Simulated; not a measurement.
# SrFe, r2SCAN: a self-consistent calculation at fixed positions

Program: an electronic-structure code (development build), plane waves with its own PAW datasets. The cell is a known structure type with other elements put in, then strained and with its atoms displaced. It was generated, and needn't be a real material.

## Input

Lengths are in Å, energies in eV and positions fractional. Keys for the starting density, mixing and convergence are left out.

```yaml
crystal:
  lattice:
    - [3.748983, 0.009376, -0.016748]
    - [0.009376, 3.555159, -0.066541]
    - [-0.016748, -0.066541, 3.580546]
  atoms:
    - { symbol: Sr, position: [0.520687, 0.444356, 0.512903] }
    - { symbol: Fe, position: [0.979294, 0.995775, 0.98336], spin: 0.1 }
kpoints:
  mp_grid: { grid: [5, 5, 5], shift: [0.0, 0.0, 0.5] }
magnetization:
  spin_polarized: true
  magnetic_field: 10.85
scf:
  occupations: { method: fermi_dirac, width: 0.061 }
hamiltonian:
  pseudopotentials: { kind: paw }
  xc: r2scan
basis:
  ecutwfc: 500
```

## Result

- Free energy: -8039.1503 eV per cell, -4019.5752 eV per atom (its zero depends on the PAW datasets)
- Valence electrons: 26
- Spin: collinear
- Total spin moment of the cell: about 2.3 μB

Electrons near each atom are the smooth valence density's integral over a sphere (radii in Å: Sr 1.40, Fe 1.40). The spheres may overlap, only waves up to 11 Å⁻¹ are summed, and the values aren't ionic charges. The spin moments are the program's own, from other spheres that don't overlap.

| Atom | Electrons | Spin moment, μB |
|---|---|---|
| Sr 1 | 8.19 | -0.14 |
| Fe 2 | 15.19 | 2.92 |

Long-wave Fourier components of the smooth valence density, as its integral over the cell times exp(-iG·r), in electrons:

| h k l | d, Å | Re | Im |
|---|---|---|---|
| 1 0 0 | 3.749 | 6.86 | 2.42 |
| 0 0 1 | 3.579 | 6.88 | 1.76 |
| 0 1 0 | 3.553 | 7.25 | -1.57 |
| 1 0 -1 | 2.600 | 14.2 | 0.10 |
| 1 1 0 | 2.585 | 13.9 | 2.45 |
| 1 0 1 | 2.577 | 13.7 | 1.62 |
| 1 -1 0 | 2.573 | 13.6 | -0.65 |
| 0 1 -1 | 2.570 | 13.8 | 0.74 |
| 0 1 1 | 2.476 | 13.3 | 2.24 |
| 1 1 -1 | 2.130 | 6.25 | -0.34 |
| 1 -1 1 | 2.110 | 6.32 | 3.25 |
| 1 -1 -1 | 2.069 | 6.28 | 0.98 |
| 1 1 1 | 2.063 | 5.82 | 1.87 |
| 2 0 0 | 1.874 | 9.50 | 1.54 |

This state isn't known to be the ground state.
